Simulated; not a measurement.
# Ni8I16, a composed functional +U: a self-consistent calculation at fixed positions

Program: an electronic-structure code (development build), plane waves with its own PAW datasets. The cell is strained, with displaced atoms. It was generated, and needn't be a real material.

## Input

Lengths are in Å, energies in eV and positions fractional. Keys for the starting density, mixing and convergence are left out.

```yaml
crystal:
  lattice:
    - [-1.831584, 5.493058, -6.267026]
    - [-3.872222, -4.41856, -6.225569]
    - [-9.841773, 3.234318, 0.150536]
  atoms:
    - { symbol: Ni, position: [0.000418, 0.007814, 0.999621] }
    - { symbol: Ni, position: [0.49579, 0.491004, 0.504038] }
    - { symbol: Ni, position: [0.746627, 0.26124, 0.74298] }
    - { symbol: Ni, position: [0.237453, 0.76082, 0.253417] }
    - { symbol: Ni, position: [0.127966, 0.878849, 0.628004] }
    - { symbol: Ni, position: [0.632425, 0.366239, 0.122416] }
    - { symbol: Ni, position: [0.370919, 0.621275, 0.873254] }
    - { symbol: Ni, position: [0.873426, 0.131959, 0.375592] }
    - { symbol: I, position: [0.825362, 0.408111, 0.482407] }
    - { symbol: I, position: [0.343526, 0.908287, 0.961323] }
    - { symbol: I, position: [0.092126, 0.173248, 0.720112] }
    - { symbol: I, position: [0.599378, 0.661121, 0.209439] }
    - { symbol: I, position: [0.482925, 0.772607, 0.585305] }
    - { symbol: I, position: [0.97685, 0.290214, 0.089011] }
    - { symbol: I, position: [0.218985, 0.02888, 0.346042] }
    - { symbol: I, position: [0.723169, 0.517408, 0.846739] }
    - { symbol: I, position: [0.29394, 0.463314, 0.152496] }
    - { symbol: I, position: [0.784778, 0.967489, 0.648655] }
    - { symbol: I, position: [0.025921, 0.718182, 0.913415] }
    - { symbol: I, position: [0.552363, 0.222407, 0.405126] }
    - { symbol: I, position: [0.4042, 0.346532, 0.774788] }
    - { symbol: I, position: [0.917147, 0.826772, 0.275506] }
    - { symbol: I, position: [0.656868, 0.081671, 0.033652] }
    - { symbol: I, position: [0.138033, 0.598542, 0.534922] }
kpoints:
  mp_grid: { grid: [3, 3, 2], shift: [0.5, 0.5, 0.5] }
magnetization:
  spin_polarized: false
scf:
  occupations: { method: fermi_dirac, width: 0.0204 }
  lower_state_search: "off"
hamiltonian:
  pseudopotentials: { kind: paw }
  xc: { exchange: r2scan, correlation: pbe }
  hubbard:
    projectors: all-electron-ortho-atomic
    sites: [{ species: Ni, l: d, u_eff: 4.7 }]
basis:
  ecutwfc: 500
```

## Result

- Free energy: -167184.6730 eV per cell, -6966.0280 eV per atom (its zero depends on the PAW datasets)
- Energy extrapolated to zero smearing: -167184.6720 eV per cell
- Valence electrons: 416
- k-points at the start of the run: 9
- Spin: not polarised

Electrons near each atom are the smooth valence density's integral over a sphere (radii in Å: Ni 1.38, I 1.40). The spheres may overlap, only waves up to 11 Å⁻¹ are summed, and the values aren't ionic charges.

| Atom | Electrons |
|---|---|
| Ni 1 | 17.27 |
| Ni 2 | 17.37 |
| Ni 3 | 17.36 |
| Ni 4 | 17.30 |
| Ni 5 | 17.20 |
| Ni 6 | 17.31 |
| Ni 7 | 17.26 |
| Ni 8 | 17.34 |
| I 9 | 15.18 |
| I 10 | 15.09 |
| I 11 | 15.11 |
| I 12 | 15.08 |
| I 13 | 15.08 |
| I 14 | 15.10 |
| I 15 | 15.13 |
| I 16 | 15.11 |
| I 17 | 15.11 |
| I 18 | 15.09 |
| I 19 | 15.12 |
| I 20 | 15.15 |
| I 21 | 15.14 |
| I 22 | 15.13 |
| I 23 | 15.10 |
| I 24 | 15.08 |

Eigenvalues of the Hubbard occupation matrices (for one spin):

- Ni 1 3d: 0.42 0.98 0.99 0.99 0.99
- Ni 2 3d: 0.44 0.97 0.99 0.99 0.99
- Ni 3 3d: 0.44 0.97 0.99 0.99 0.99
- Ni 4 3d: 0.42 0.98 0.99 0.99 0.99
- Ni 5 3d: 0.43 0.98 0.99 0.99 1.00
- Ni 6 3d: 0.43 0.98 0.99 0.99 0.99
- Ni 7 3d: 0.43 0.98 0.99 0.99 0.99
- Ni 8 3d: 0.43 0.98 0.99 0.99 0.99

Long-wave Fourier components of the smooth valence density, as its integral over the cell times exp(-iG·r), in electrons:

| h k l | d, Å | Re | Im |
|---|---|---|---|
| 0 0 1 | 9.399 | -0.23 | 2.23 |
| 0 1 0 | 8.064 | -3.92 | -2.98 |
| 1 0 0 | 7.646 | 2.73 | 4.52 |
| 1 0 1 | 7.283 | 2.57 | -4.11 |
| 0 1 1 | 6.669 | 4.36 | -4.36 |
| 1 1 1 | 6.621 | -1.85 | -0.73 |
| 1 1 0 | 6.290 | 131 | -0.45 |
| 0 1 -1 | 5.687 | -3.20 | 5.80 |
| 1 0 -1 | 5.130 | 0.38 | -2.66 |
| 1 -1 0 | 5.019 | -2.20 | -6.88 |
| 1 1 2 | 4.824 | 2.90 | 2.87 |
| 1 0 2 | 4.809 | 4.27 | 6.05 |
| 0 0 2 | 4.700 | 4.85 | -6.38 |
| 1 -1 1 | 4.680 | -1.88 | 4.06 |

A later search on this cell and these settings reached a state 1.5 meV per atom lower, so the state above isn't the ground state.
